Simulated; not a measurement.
# CdMgC2Br6, a composed functional: a self-consistent calculation at fixed positions

Program: an electronic-structure code (development build), plane waves with its own PAW datasets. The cell is a known structure type with other elements put in, then strained and with its atoms displaced. It was generated, and needn't be a real material.

## Input

Lengths are in Å, energies in eV and positions fractional. Keys for the starting density, mixing and convergence are left out.

```yaml
crystal:
  lattice:
    - [3.278516, 5.660807, 0.076094]
    - [-3.230608, 5.633147, 0.075794]
    - [-0.015642, -3.668943, 7.017786]
  atoms:
    - { symbol: Cd, position: [0.017521, 0.979813, 0.99111] }
    - { symbol: Mg, position: [0.463772, 0.440775, 0.476232] }
    - { symbol: C, position: [0.230147, 0.200072, 0.715209] }
    - { symbol: C, position: [0.782999, 0.741701, 0.290309] }
    - { symbol: Br, position: [0.759113, 0.79609, 0.810413] }
    - { symbol: Br, position: [0.293504, 0.746018, 0.809691] }
    - { symbol: Br, position: [0.80132, 0.298982, 0.82923] }
    - { symbol: Br, position: [0.216748, 0.209329, 0.17678] }
    - { symbol: Br, position: [0.671439, 0.256578, 0.190309] }
    - { symbol: Br, position: [0.251641, 0.663936, 0.191321] }
kpoints:
  mp_grid: { grid: [4, 4, 3], shift: [0.0, 0.0, 0.0] }
magnetization:
  spin_polarized: false
scf:
  occupations: { method: fermi_dirac }
  lower_state_search: "off"
hamiltonian:
  pseudopotentials: { kind: paw }
  xc: { exchange: r2scan, correlation: pbesol }
basis:
  ecutwfc: 500
```

## Result

- Free energy: -27488.8641 eV per cell, -2748.8864 eV per atom (its zero depends on the PAW datasets)
- Energy extrapolated to zero smearing: -27488.6574 eV per cell
- Valence electrons: 80
- k-points at the start of the run: 26
- Spin: not polarised

Electrons near each atom are the smooth valence density's integral over a sphere (radii in Å: Cd 1.40, Mg 1.40, C 1.06, Br 1.40). The spheres may overlap, only waves up to 11 Å⁻¹ are summed, and the values aren't ionic charges.

| Atom | Electrons |
|---|---|
| Cd 1 | 19.59 |
| Mg 2 | 8.61 |
| C 3 | 2.80 |
| C 4 | 2.80 |
| Br 5 | 6.27 |
| Br 6 | 6.29 |
| Br 7 | 6.19 |
| Br 8 | 6.42 |
| Br 9 | 6.13 |
| Br 10 | 6.16 |

Long-wave Fourier components of the smooth valence density, as its integral over the cell times exp(-iG·r), in electrons:

| h k l | d, Å | Re | Im |
|---|---|---|---|
| 0 0 1 | 7.066 | 22.1 | -0.41 |
| 1 0 0 | 5.487 | 9.20 | -4.45 |
| 0 1 0 | 5.449 | 8.35 | -1.23 |
| 1 1 -1 | 5.419 | 7.81 | -4.39 |
| 1 1 0 | 5.039 | 26.5 | 4.10 |
| 1 0 -1 | 4.965 | 28.0 | -3.76 |
| 0 1 -1 | 4.937 | 28.2 | -0.70 |
| 1 0 1 | 3.895 | 19.4 | 3.18 |
| 0 1 1 | 3.881 | 17.7 | 7.64 |
| 1 1 -2 | 3.813 | 19.5 | 0.04 |
| 0 0 2 | 3.533 | 2.27 | 4.34 |
| 1 1 1 | 3.435 | 16.7 | -4.29 |
| 1 0 -2 | 3.372 | 14.7 | -3.03 |
| 0 1 -2 | 3.363 | 14.2 | -0.96 |

This state isn't known to be the ground state.
